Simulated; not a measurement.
# O6Cd2Si2, r2SCAN: a self-consistent calculation at fixed positions

Program: an electronic-structure code (development build), plane waves with its own PAW datasets. The cell is a known structure type with other elements put in, at an estimated volume. It was generated, and needn't be a real material.

## Input

Lengths are in Å, energies in eV and positions fractional. Keys for the starting density, mixing and convergence are left out.

```yaml
crystal:
  lattice:
    - [2.461138, 4.262811, 0.0]
    - [-2.461138, 4.262811, 0.0]
    - [0.0, -2.841874, 4.653714]
  atoms:
    - { symbol: O, position: [0.5621, 0.9537, 0.7248] }
    - { symbol: O, position: [0.209, 0.5621, 0.7248] }
    - { symbol: O, position: [0.9537, 0.209, 0.7248] }
    - { symbol: O, position: [0.4379, 0.0463, 0.2752] }
    - { symbol: O, position: [0.791, 0.4379, 0.2752] }
    - { symbol: O, position: [0.0463, 0.791, 0.2752] }
    - { symbol: Cd, position: [0.3586, 0.3586, 0.0758] }
    - { symbol: Cd, position: [0.6414, 0.6414, 0.9242] }
    - { symbol: Si, position: [0.157, 0.157, 0.471] }
    - { symbol: Si, position: [0.843, 0.843, 0.529] }
kpoints:
  mp_grid: { grid: [5, 5, 4], shift: [0.5, 0.5, 0.5] }
magnetization:
  spin_polarized: false
scf:
  occupations: { method: fermi_dirac }
  lower_state_search: "off"
hamiltonian:
  pseudopotentials: { kind: paw }
  xc: r2scan
basis:
  ecutwfc: 500
```

## Result

- Free energy: -21230.1003 eV per cell, -2123.0100 eV per atom (its zero depends on the PAW datasets)
- Energy extrapolated to zero smearing: -21230.1003 eV per cell
- Valence electrons: 84
- k-points at the start of the run: 50
- Spin: not polarised

Electrons near each atom are the smooth valence density's integral over a sphere (radii in Å: O 0.95, Cd 1.40, Si 1.40). The spheres may overlap, only waves up to 11 Å⁻¹ are summed, and the values aren't ionic charges.

| Atom | Electrons |
|---|---|
| O 1 | 5.88 |
| O 2 | 5.88 |
| O 3 | 5.88 |
| O 4 | 5.88 |
| O 5 | 5.88 |
| O 6 | 5.88 |
| Cd 7 | 19.28 |
| Cd 8 | 19.28 |
| Si 9 | 5.09 |
| Si 10 | 5.09 |

Long-wave Fourier components of the smooth valence density, as the integral over the cell of the density times exp(-iG·r), in electrons:

| h k l | d, Å | Re | Im |
|---|---|---|---|
| 0 0 1 | 4.654 | 20.3 | 0.00 |
| 0 1 0 | 4.077 | -15.0 | 0.00 |
| 1 0 0 | 4.077 | -15.0 | 0.00 |
| 1 1 -1 | 4.077 | -15.0 | 0.00 |
| 1 1 0 | 3.638 | -10.6 | 0.00 |
| 0 1 -1 | 3.638 | -10.6 | 0.00 |
| 1 0 -1 | 3.638 | -10.6 | 0.00 |
| 0 1 1 | 2.700 | -21.7 | 0.00 |
| 1 0 1 | 2.700 | -21.7 | 0.00 |
| 1 1 -2 | 2.700 | -21.7 | 0.00 |
| 1 2 -1 | 2.461 | 13.0 | 0.00 |
| 1 -1 0 | 2.461 | 13.0 | 0.00 |
| 2 1 -1 | 2.461 | 13.0 | 0.00 |
| 1 1 1 | 2.336 | 4.70 | 0.00 |

This state isn't known to be the ground state.
